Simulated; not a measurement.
# Ta2P2O10, a composed functional: a self-consistent calculation at fixed positions

Program: an electronic-structure code (development build), plane waves with its own PAW datasets. The cell is a known structure type with other elements put in, at an estimated volume. It was generated, and needn't be a real material.

## Input

Lengths are in Å, energies in eV and positions fractional. Keys for the starting density, mixing and convergence are left out.

```yaml
crystal:
  lattice:
    - [3.745273, 3.648387, 0.0]
    - [3.745273, -3.648387, 0.0]
    - [3.500353, 0.0, -6.488488]
  atoms:
    - { symbol: Ta, position: [0.7413, 0.2587, 0.5] }
    - { symbol: Ta, position: [0.2587, 0.7413, 0.0] }
    - { symbol: P, position: [0.84884, 0.61936, 0.7769] }
    - { symbol: P, position: [0.61936, 0.84884, 0.2769] }
    - { symbol: O, position: [0.06938, 0.41242, 0.2719] }
    - { symbol: O, position: [0.41242, 0.06938, 0.7719] }
    - { symbol: O, position: [0.91114, 0.87586, 0.5856] }
    - { symbol: O, position: [0.87586, 0.91114, 0.0856] }
    - { symbol: O, position: [0.09466, 0.54734, 0.8585] }
    - { symbol: O, position: [0.54734, 0.09466, 0.3585] }
    - { symbol: O, position: [0.7976, 0.3784, 0.72023] }
    - { symbol: O, position: [0.3784, 0.7976, 0.22023] }
    - { symbol: O, position: [0.5537, 0.5449, 0.9492] }
    - { symbol: O, position: [0.5449, 0.5537, 0.4492] }
kpoints:
  mp_grid: { grid: [4, 4, 3], shift: [0.5, 0.5, 0.0] }
magnetization:
  spin_polarized: false
scf:
  occupations: { method: fermi_dirac, width: 0.1455 }
  lower_state_search: "off"
hamiltonian:
  pseudopotentials: { kind: paw }
  xc: { exchange: { b88: 0.22, pbe: 0.78 }, correlation: pbe }
basis:
  ecutwfc: 420
```

## Result

- Free energy: -27078.2154 eV per cell, -1934.1582 eV per atom (its zero depends on the PAW datasets)
- Energy extrapolated to zero smearing: -27078.2154 eV per cell
- Valence electrons: 96
- k-points at the start of the run: 16
- Spin: not polarised

Electrons near each atom are the smooth valence density's integral over a sphere (radii in Å: Ta 1.40, P 1.39, O 0.95). The spheres may overlap, only waves up to 11 Å⁻¹ are summed, and the values aren't ionic charges.

| Atom | Electrons |
|---|---|
| Ta 1 | 11.82 |
| Ta 2 | 11.82 |
| P 3 | 9.49 |
| P 4 | 9.49 |
| O 5 | 5.74 |
| O 6 | 5.74 |
| O 7 | 5.90 |
| O 8 | 5.90 |
| O 9 | 5.86 |
| O 10 | 5.86 |
| O 11 | 5.99 |
| O 12 | 5.99 |
| O 13 | 5.98 |
| O 14 | 5.98 |

Long-wave Fourier components of the smooth valence density, as the integral over the cell of the density times exp(-iG·r), in electrons:

| h k l | d, Å | Re | Im |
|---|---|---|---|
| 0 1 0 | 4.892 | -6.05 | 9.24 |
| 1 0 0 | 4.892 | -6.05 | 9.24 |
| 0 1 1 | 4.803 | 0.86 | 14.3 |
| 1 0 1 | 4.803 | -0.86 | -14.3 |
| 1 -1 0 | 3.648 | -19.0 | 0.00 |
| 0 1 -1 | 3.376 | -7.19 | 23.2 |
| 1 0 -1 | 3.376 | 7.19 | -23.2 |
| 1 1 0 | 3.296 | 9.18 | 0.60 |
| 1 0 2 | 3.290 | 3.08 | -5.73 |
| 0 1 2 | 3.290 | 3.08 | -5.73 |
| 0 0 2 | 3.244 | 2.57 | 6.72 |
| 1 1 2 | 3.190 | 31.6 | -0.26 |
| 1 -1 1 | 3.180 | 14.6 | 3.80 |
| 1 -1 -1 | 3.180 | -14.6 | 3.80 |

This state isn't known to be the ground state.
